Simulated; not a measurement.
# Bi4Y2I2O8, a composed functional: a self-consistent calculation at fixed positions

Program: an electronic-structure code (development build), plane waves with its own PAW datasets. The cell is a slab in vacuum. It was generated, and needn't be a real material.

## Input

Lengths are in Å, energies in eV and positions fractional. Keys for the starting density, mixing and convergence are left out.

```yaml
crystal:
  lattice:
    - [9.621088, 0.0, 0.0]
    - [-0.077533, 3.94119, 0.0]
    - [0.0, 0.0, 22.95233368]
  atoms:
    - { symbol: Bi, position: [0.736255, 0.489741, 0.46252412] }
    - { symbol: Bi, position: [0.729476, 0.477283, 0.62505618] }
    - { symbol: Bi, position: [0.254317, 0.498679, 0.45681551] }
    - { symbol: Bi, position: [0.247966, 0.495811, 0.62966729] }
    - { symbol: "Y", position: [0.995331, 0.014458, 0.3767451] }
    - { symbol: "Y", position: [0.992783, 0.979592, 0.54378296] }
    - { symbol: I, position: [0.499516, 0.0048, 0.3747548] }
    - { symbol: I, position: [0.495429, 0.973909, 0.54338071] }
    - { symbol: O, position: [0.86177, 0.514058, 0.37101228] }
    - { symbol: O, position: [0.851218, 0.478977, 0.54118831] }
    - { symbol: O, position: [0.856675, 0.96355, 0.45677757] }
    - { symbol: O, position: [0.846431, 0.967374, 0.62947303] }
    - { symbol: O, position: [0.138195, 0.51727, 0.37033271] }
    - { symbol: O, position: [0.140968, 0.466119, 0.54330157] }
    - { symbol: O, position: [0.140899, 0.975339, 0.4574349] }
    - { symbol: O, position: [0.13296, 0.95488, 0.62958488] }
kpoints:
  mp_grid: { grid: [2, 5, 1], shift: [0.5, 0.5, 0.0] }
magnetization:
  spin_polarized: false
scf:
  occupations: { method: fermi_dirac, width: 0.0307 }
  lower_state_search: "off"
hamiltonian:
  pseudopotentials: { kind: paw }
  xc: { exchange: { pbe: 0.11, rpbe: 0.89 }, correlation: pbesol }
efield:
  axis: 3
  dipole_correction: true
  amplitude: -0.033
basis:
  ecutwfc: 420
```

## Result

- Free energy: -77062.6311 eV per cell, -4816.4144 eV per atom (its zero depends on the PAW datasets)
- Energy extrapolated to zero smearing: -77062.6131 eV per cell
- Valence electrons: 164
- k-points at the start of the run: 5
- Spin: not polarised

Electrons near each atom are the smooth valence density's integral over a sphere (radii in Å: Bi 1.40, Y 1.40, I 1.40, O 0.95). The spheres may overlap, only waves up to 11 Å⁻¹ are summed, and the values aren't ionic charges.

| Atom | Electrons |
|---|---|
| Bi 1 | 12.74 |
| Bi 2 | 12.65 |
| Bi 3 | 12.71 |
| Bi 4 | 12.69 |
| Y 5 | 8.84 |
| Y 6 | 8.84 |
| I 7 | 15.04 |
| I 8 | 15.10 |
| O 9 | 5.56 |
| O 10 | 5.72 |
| O 11 | 5.70 |
| O 12 | 5.59 |
| O 13 | 5.57 |
| O 14 | 5.67 |
| O 15 | 5.70 |
| O 16 | 5.61 |

Long-wave Fourier components of the smooth valence density, as the integral over the cell of the density times exp(-iG·r), in electrons:

| h k l | d, Å | Re | Im |
|---|---|---|---|
| 0 0 1 | 22.952 | -135 | 1.63 |
| 0 0 2 | 11.476 | 65.8 | -1.58 |
| 1 0 0 | 9.619 | 14.2 | 0.77 |
| 1 0 1 | 8.872 | -11.8 | 1.00 |
| 1 0 -1 | 8.872 | -11.3 | -2.99 |
| 0 0 3 | 7.651 | 2.63 | -0.15 |
| 1 0 2 | 7.372 | 6.14 | -0.43 |
| 1 0 -2 | 7.372 | 4.37 | 3.20 |
| 1 0 3 | 5.988 | -0.74 | -2.41 |
| 1 0 -3 | 5.988 | 2.59 | -0.42 |
| 0 0 4 | 5.738 | -35.7 | 1.95 |
| 1 0 4 | 4.928 | -1.66 | 5.86 |
| 1 0 -4 | 4.928 | -5.60 | -3.99 |
| 2 0 0 | 4.810 | -10.8 | -2.91 |

This state isn't known to be the ground state.
